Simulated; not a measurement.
# P4W2, LDA: a self-consistent calculation at fixed positions

Program: an electronic-structure code (development build), plane waves with its own PAW datasets. The cell matches entry 1537276 of the Crystallography Open Database, at 0.979 times its volume per atom.

## Input

Lengths are in Å, energies in eV and positions fractional. Keys for the starting density, mixing and convergence are left out.

```yaml
crystal:
  lattice:
    - [0.0, 3.145139, 0.0]
    - [4.219331, -1.572569, 0.0]
    - [-0.584412, 1.572569, -6.459636]
  atoms:
    - { symbol: P, position: [0.138, 0.2519, 0.9759] }
    - { symbol: P, position: [0.862, 0.7481, 0.0241] }
    - { symbol: P, position: [0.5988, 0.8008, 0.6032] }
    - { symbol: P, position: [0.4012, 0.1992, 0.3968] }
    - { symbol: W, position: [0.8418, 0.3901, 0.7065] }
    - { symbol: W, position: [0.1582, 0.6099, 0.2935] }
kpoints:
  mp_grid: { grid: [6, 4, 3], shift: [0.5, 0.0, 0.0] }
magnetization:
  spin_polarized: false
scf:
  occupations: { method: fermi_dirac }
  lower_state_search: "off"
hamiltonian:
  pseudopotentials: { kind: paw }
  xc: lda
total_charge: 1
basis:
  ecutwfc: 420
```

## Result

- Free energy: -23182.1600 eV per cell, -3863.6933 eV per atom (its zero depends on the PAW datasets)
- Energy extrapolated to zero smearing: -23182.1221 eV per cell
- Valence electrons: 47
- k-points at the start of the run: 36
- Spin: not polarised

Electrons near each atom are the smooth valence density's integral over a sphere (radii in Å: P 1.39, W 1.40). The spheres may overlap, only waves up to 11 Å⁻¹ are summed, and the values aren't ionic charges.

| Atom | Electrons |
|---|---|
| P 1 | 4.95 |
| P 2 | 4.95 |
| P 3 | 4.82 |
| P 4 | 4.82 |
| W 5 | 12.73 |
| W 6 | 12.73 |

Long-wave Fourier components of the smooth valence density, as its integral over the cell times exp(-iG·r), in electrons:

| h k l | d, Å | Re | Im |
|---|---|---|---|
| 0 0 1 | 6.460 | -4.94 | 0.00 |
| 0 1 0 | 4.202 | -13.5 | 0.00 |
| 0 1 -1 | 3.677 | -6.45 | 0.00 |
| 0 1 1 | 3.386 | 10.7 | 0.00 |
| 0 0 2 | 3.230 | -8.69 | 0.00 |
| 1 0 0 | 2.892 | 7.16 | 0.00 |
| 1 -1 1 | 2.892 | 7.17 | 0.00 |
| 1 0 1 | 2.853 | -9.95 | 0.00 |
| 1 -1 0 | 2.853 | -9.95 | 0.00 |
| 0 1 -2 | 2.680 | 9.50 | 0.00 |
| 1 -1 2 | 2.468 | 10.6 | 0.00 |
| 1 0 -1 | 2.468 | 10.6 | 0.00 |
| 0 1 2 | 2.456 | 6.29 | 0.00 |
| 1 0 2 | 2.396 | 1.77 | 0.00 |

This state isn't known to be the ground state.
